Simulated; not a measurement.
# P2K4Be, a composed functional: a self-consistent calculation at fixed positions

Program: an electronic-structure code (development build), plane waves with its own PAW datasets. The cell is disordered. It was generated, and needn't be a real material.

## Input

Lengths are in Å, energies in eV and positions fractional. Keys for the starting density, mixing and convergence are left out.

```yaml
crystal:
  lattice:
    - [6.232122, 0.192079, 1.194903]
    - [0.21135, 5.707282, 0.411668]
    - [-0.210559, -0.89268, 6.416896]
  atoms:
    - { symbol: P, position: [0.634173, 0.340997, 0.103018] }
    - { symbol: P, position: [0.134429, 0.509047, 0.144198] }
    - { symbol: K, position: [0.248761, 0.207325, 0.489056] }
    - { symbol: K, position: [0.696948, 0.46182, 0.650051] }
    - { symbol: K, position: [0.350283, 0.935967, 0.95918] }
    - { symbol: K, position: [0.806123, 0.927306, 0.319675] }
    - { symbol: Be, position: [0.957892, 0.713181, 0.897542] }
kpoints:
  mp_grid: { grid: [3, 3, 3], shift: [0.0, 0.5, 0.0] }
magnetization:
  spin_polarized: false
scf:
  occupations: { method: fermi_dirac }
  lower_state_search: "off"
hamiltonian:
  pseudopotentials: { kind: paw }
  xc:
    exchange: { pbe: { weight: 1.0, kappa: 0.99, mu: 0.1292 } }
    correlation: { pbe: { weight: 1.0, beta: 0.0755 } }
basis:
  ecutwfc: 420
```

## Result

- Free energy: -7619.2490 eV per cell, -1088.4641 eV per atom (its zero depends on the PAW datasets)
- Energy extrapolated to zero smearing: -7619.2292 eV per cell
- Valence electrons: 48
- k-points at the start of the run: 14
- Spin: not polarised

Electrons near each atom are the smooth valence density's integral over a sphere (radii in Å: P 1.39, K 1.40, Be 1.31). The spheres may overlap, only waves up to 11 Å⁻¹ are summed, and the values aren't ionic charges.

| Atom | Electrons |
|---|---|
| P 1 | 4.04 |
| P 2 | 4.12 |
| K 3 | 7.84 |
| K 4 | 7.87 |
| K 5 | 7.87 |
| K 6 | 7.88 |
| Be 7 | 1.33 |

Long-wave Fourier components of the smooth valence density, as its integral over the cell times exp(-iG·r), in electrons:

| h k l | d, Å | Re | Im |
|---|---|---|---|
| 0 0 1 | 6.388 | -0.61 | -4.23 |
| 1 0 0 | 6.250 | -2.69 | 1.05 |
| 0 1 0 | 5.689 | 1.64 | -4.34 |
| 1 0 1 | 4.864 | -2.45 | -8.86 |
| 0 1 -1 | 4.429 | 1.32 | 12.6 |
| 1 1 0 | 4.412 | -4.08 | -2.91 |
| 1 0 -1 | 4.154 | -3.90 | 0.19 |
| 0 1 1 | 4.088 | 2.67 | 1.46 |
| 1 -1 0 | 4.028 | 2.96 | -8.44 |
| 1 1 1 | 3.715 | 15.5 | 1.24 |
| 1 -1 1 | 3.679 | -4.83 | -4.12 |
| 1 1 -1 | 3.552 | -8.31 | -4.24 |
| 0 0 2 | 3.194 | 4.95 | -0.56 |
| 1 -1 -1 | 3.188 | -21.2 | 2.37 |

This state isn't known to be the ground state.
